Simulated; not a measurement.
# NpPd3, r2SCAN: a self-consistent calculation at fixed positions

Program: an electronic-structure code (development build), plane waves with its own PAW datasets. The cell matches entry 1537923 of the Crystallography Open Database, at 1.037 times its volume per atom.

## Input

Lengths are in Å, energies in eV and positions fractional. Keys for the starting density, mixing and convergence are left out.

```yaml
crystal:
  lattice:
    - [4.119056, 0.0, 0.0]
    - [0.0, 4.119056, 0.0]
    - [0.0, 0.0, 4.119056]
  atoms:
    - { symbol: Np, position: [0.0, 0.0, 0.0] }
    - { symbol: Pd, position: [0.0, 0.5, 0.5] }
    - { symbol: Pd, position: [0.5, 0.0, 0.5] }
    - { symbol: Pd, position: [0.5, 0.5, 0.0] }
kpoints:
  mp_grid: { grid: [5, 5, 5], shift: [0.0, 0.0, 0.0] }
magnetization:
  spin_polarized: false
scf:
  occupations: { method: fermi_dirac, width: 0.0624 }
  lower_state_search: standard
hamiltonian:
  pseudopotentials: { kind: paw }
  xc: r2scan
basis:
  ecutwfc: 500
```

## Result

- Free energy: -35530.1211 eV per cell, -8882.5303 eV per atom (its zero depends on the PAW datasets)
- Energy extrapolated to zero smearing: -35530.0425 eV per cell
- Valence electrons: 69
- k-points at the start of the run: 10
- Spin: not polarised

Electrons near each atom are the smooth valence density's integral over a sphere (radii in Å: Np 1.40, Pd 1.40). The spheres may overlap, only waves up to 11 Å⁻¹ are summed, and the values aren't ionic charges.

| Atom | Electrons |
|---|---|
| Np 1 | 12.16 |
| Pd 2 | 17.41 |
| Pd 3 | 17.41 |
| Pd 4 | 17.41 |

Long-wave Fourier components of the smooth valence density, as the integral over the cell of the density times exp(-iG·r), in electrons:

| h k l | d, Å | Re | Im |
|---|---|---|---|
| 0 0 1 | 4.119 | -4.91 | 0.00 |
| 0 1 0 | 4.119 | -4.91 | 0.00 |
| 1 0 0 | 4.119 | -4.91 | 0.00 |
| 0 1 1 | 2.913 | -5.18 | 0.00 |
| 0 1 -1 | 2.913 | -5.18 | 0.00 |
| 1 0 1 | 2.913 | -5.18 | 0.00 |
| 1 0 -1 | 2.913 | -5.18 | 0.00 |
| 1 1 0 | 2.913 | -5.18 | 0.00 |
| 1 -1 0 | 2.913 | -5.18 | 0.00 |
| 1 1 1 | 2.378 | 32.2 | 0.00 |
| 1 1 -1 | 2.378 | 32.2 | 0.00 |
| 1 -1 1 | 2.378 | 32.2 | 0.00 |
| 1 -1 -1 | 2.378 | 32.2 | 0.00 |
| 0 0 2 | 2.059 | 26.2 | 0.00 |

This state isn't known to be the ground state.
